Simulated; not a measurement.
# C2Cl6F6Si2, r2SCAN: a self-consistent calculation at fixed positions

Program: an electronic-structure code (development build), plane waves with its own PAW datasets. The cell is a slab in vacuum. It was generated, and needn't be a real material.

## Input

Lengths are in Å, energies in eV and positions fractional. Keys for the starting density, mixing and convergence are left out.

```yaml
crystal:
  lattice:
    - [7.497432, 0.0, 0.0]
    - [0.307881, 6.294978, 0.0]
    - [0.0, 0.0, 15.180116]
  atoms:
    - { symbol: C, position: [0.449922, 0.255483, 0.223412] }
    - { symbol: C, position: [0.786255, 0.75634, 0.362878] }
    - { symbol: Cl, position: [0.045017, 0.175571, 0.20156] }
    - { symbol: Cl, position: [0.722059, 0.807885, 0.07975] }
    - { symbol: Cl, position: [0.230964, 0.85283, 0.392428] }
    - { symbol: Cl, position: [0.327174, 0.204013, 0.036952] }
    - { symbol: F, position: [0.477492, 0.059167, 0.23314] }
    - { symbol: F, position: [0.796707, 0.029279, 0.359426] }
    - { symbol: Cl, position: [0.230018, 0.637153, 0.137308] }
    - { symbol: Cl, position: [0.028583, 0.400784, 0.451316] }
    - { symbol: Si, position: [0.267305, 0.314604, 0.151854] }
    - { symbol: Si, position: [0.016239, 0.711109, 0.450852] }
    - { symbol: F, position: [0.444264, 0.362308, 0.305316] }
    - { symbol: F, position: [0.664106, 0.744036, 0.401833] }
    - { symbol: F, position: [0.822193, 0.694079, 0.287564] }
    - { symbol: F, position: [0.607187, 0.321209, 0.189204] }
kpoints:
  mp_grid: { grid: [3, 3, 1], shift: [0.0, 0.5, 0.0] }
magnetization:
  spin_polarized: false
scf:
  occupations: { method: fermi_dirac }
  lower_state_search: "off"
hamiltonian:
  pseudopotentials: { kind: paw }
  xc: r2scan
basis:
  ecutwfc: 500
```

## Result

- Free energy: -13139.4558 eV per cell, -821.2160 eV per atom (its zero depends on the PAW datasets)
- Energy extrapolated to zero smearing: -13139.2917 eV per cell
- Valence electrons: 100
- k-points at the start of the run: 5
- Spin: not polarised

Electrons near each atom are the smooth valence density's integral over a sphere (radii in Å: C 1.06, Cl 1.28, F 0.96, Si 1.40). The spheres may overlap, only waves up to 11 Å⁻¹ are summed, and the values aren't ionic charges.

| Atom | Electrons |
|---|---|
| C 1 | 5.79 |
| C 2 | 6.66 |
| Cl 3 | 6.28 |
| Cl 4 | 5.96 |
| Cl 5 | 6.24 |
| Cl 6 | 6.39 |
| F 7 | 6.99 |
| F 8 | 6.66 |
| Cl 9 | 6.29 |
| Cl 10 | 6.33 |
| Si 11 | 4.82 |
| Si 12 | 3.77 |
| F 13 | 6.82 |
| F 14 | 7.18 |
| F 15 | 6.95 |
| F 16 | 6.86 |

Long-wave Fourier components of the smooth valence density, as the integral over the cell of the density times exp(-iG·r), in electrons:

| h k l | d, Å | Re | Im |
|---|---|---|---|
| 0 0 1 | 15.180 | -6.43 | -69.8 |
| 0 0 2 | 7.590 | -14.6 | 7.15 |
| 1 0 0 | 7.489 | -6.87 | 3.62 |
| 1 0 1 | 6.716 | -6.17 | -0.48 |
| 1 0 -1 | 6.716 | -16.5 | -19.6 |
| 0 1 0 | 6.295 | 2.70 | -1.48 |
| 0 1 1 | 5.815 | -3.21 | -15.5 |
| 0 1 -1 | 5.815 | 5.15 | -9.78 |
| 1 0 2 | 5.331 | -0.64 | 1.47 |
| 1 0 -2 | 5.331 | 25.8 | -11.4 |
| 0 0 3 | 5.060 | 1.38 | -11.8 |
| 1 1 0 | 4.939 | -18.9 | 16.1 |
| 0 1 2 | 4.845 | -16.9 | 16.0 |
| 0 1 -2 | 4.845 | 13.0 | 7.66 |

This state isn't known to be the ground state.
